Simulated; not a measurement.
# Nb4Cr4N4, r2SCAN: a self-consistent calculation at fixed positions

Program: an electronic-structure code (development build), plane waves with its own PAW datasets. The cell is a slab in vacuum. It was generated, and needn't be a real material.

## Input

Lengths are in Å, energies in eV and positions fractional. Keys for the starting density, mixing and convergence are left out.

```yaml
crystal:
  lattice:
    - [4.266074, 0.0, 0.0]
    - [-0.206483, 7.377208, 0.0]
    - [0.0, 0.0, 19.60615461]
  atoms:
    - { symbol: Nb, position: [0.97766, 0.663741, 0.55095392] }
    - { symbol: Nb, position: [0.48802, 0.667266, 0.45786594] }
    - { symbol: Nb, position: [0.021995, 0.322299, 0.44590659] }
    - { symbol: Nb, position: [0.516596, 0.313614, 0.56446932] }
    - { symbol: Cr, position: [0.985547, 0.912515, 0.43353733] }
    - { symbol: Cr, position: [0.489185, 0.909805, 0.56646267] }
    - { symbol: Cr, position: [0.995702, 0.106619, 0.55796393] }
    - { symbol: Cr, position: [0.509715, 0.098136, 0.43943894] }
    - { symbol: "N", position: [0.011687, 0.632632, 0.45423663] }
    - { symbol: "N", position: [0.533601, 0.643461, 0.55968795] }
    - { symbol: "N", position: [0.005451, 0.370676, 0.56462618] }
    - { symbol: "N", position: [0.486143, 0.38176, 0.44950039] }
kpoints:
  mp_grid: { grid: [4, 3, 1], shift: [0.5, 0.5, 0.0] }
magnetization:
  spin_polarized: false
scf:
  occupations: { method: fermi_dirac, width: 0.0491 }
  lower_state_search: "off"
hamiltonian:
  pseudopotentials: { kind: paw }
  xc: r2scan
efield:
  axis: 3
  dipole_correction: true
basis:
  ecutwfc: 500
```

## Result

- Free energy: -33320.7316 eV per cell, -2776.7276 eV per atom (its zero depends on the PAW datasets)
- Energy extrapolated to zero smearing: -33320.6746 eV per cell
- Valence electrons: 128
- k-points at the start of the run: 6
- Spin: not polarised

Electrons near each atom are the smooth valence density's integral over a sphere (radii in Å: Nb 1.40, Cr 1.40, N 1.02). The spheres may overlap, only waves up to 11 Å⁻¹ are summed, and the values aren't ionic charges.

| Atom | Electrons |
|---|---|
| Nb 1 | 11.98 |
| Nb 2 | 11.77 |
| Nb 3 | 11.44 |
| Nb 4 | 11.37 |
| Cr 5 | 13.29 |
| Cr 6 | 13.42 |
| Cr 7 | 13.63 |
| Cr 8 | 13.37 |
| N 9 | 5.16 |
| N 10 | 5.16 |
| N 11 | 5.00 |
| N 12 | 5.02 |

Long-wave Fourier components of the smooth valence density, as the integral over the cell of the density times exp(-iG·r), in electrons:

| h k l | d, Å | Re | Im |
|---|---|---|---|
| 0 0 1 | 19.606 | -118 | 2.06 |
| 0 0 2 | 9.803 | 90.3 | -3.27 |
| 0 1 0 | 7.377 | 9.29 | -2.35 |
| 0 1 1 | 6.905 | -7.59 | 0.65 |
| 0 1 -1 | 6.905 | -8.03 | 2.96 |
| 0 0 3 | 6.535 | -52.4 | 3.12 |
| 0 1 2 | 5.895 | 3.52 | 1.45 |
| 0 1 -2 | 5.895 | 4.16 | -2.16 |
| 0 0 4 | 4.902 | 12.4 | -1.61 |
| 0 1 3 | 4.892 | 1.66 | -3.16 |
| 0 1 -3 | 4.892 | 1.19 | 0.14 |
| 1 0 0 | 4.264 | 0.03 | 1.62 |
| 1 0 1 | 4.167 | -1.05 | -3.29 |
| 1 0 -1 | 4.167 | 0.78 | 0.40 |

This state isn't known to be the ground state. Spin polarisation was switched off, and a magnetic state may lie much lower.
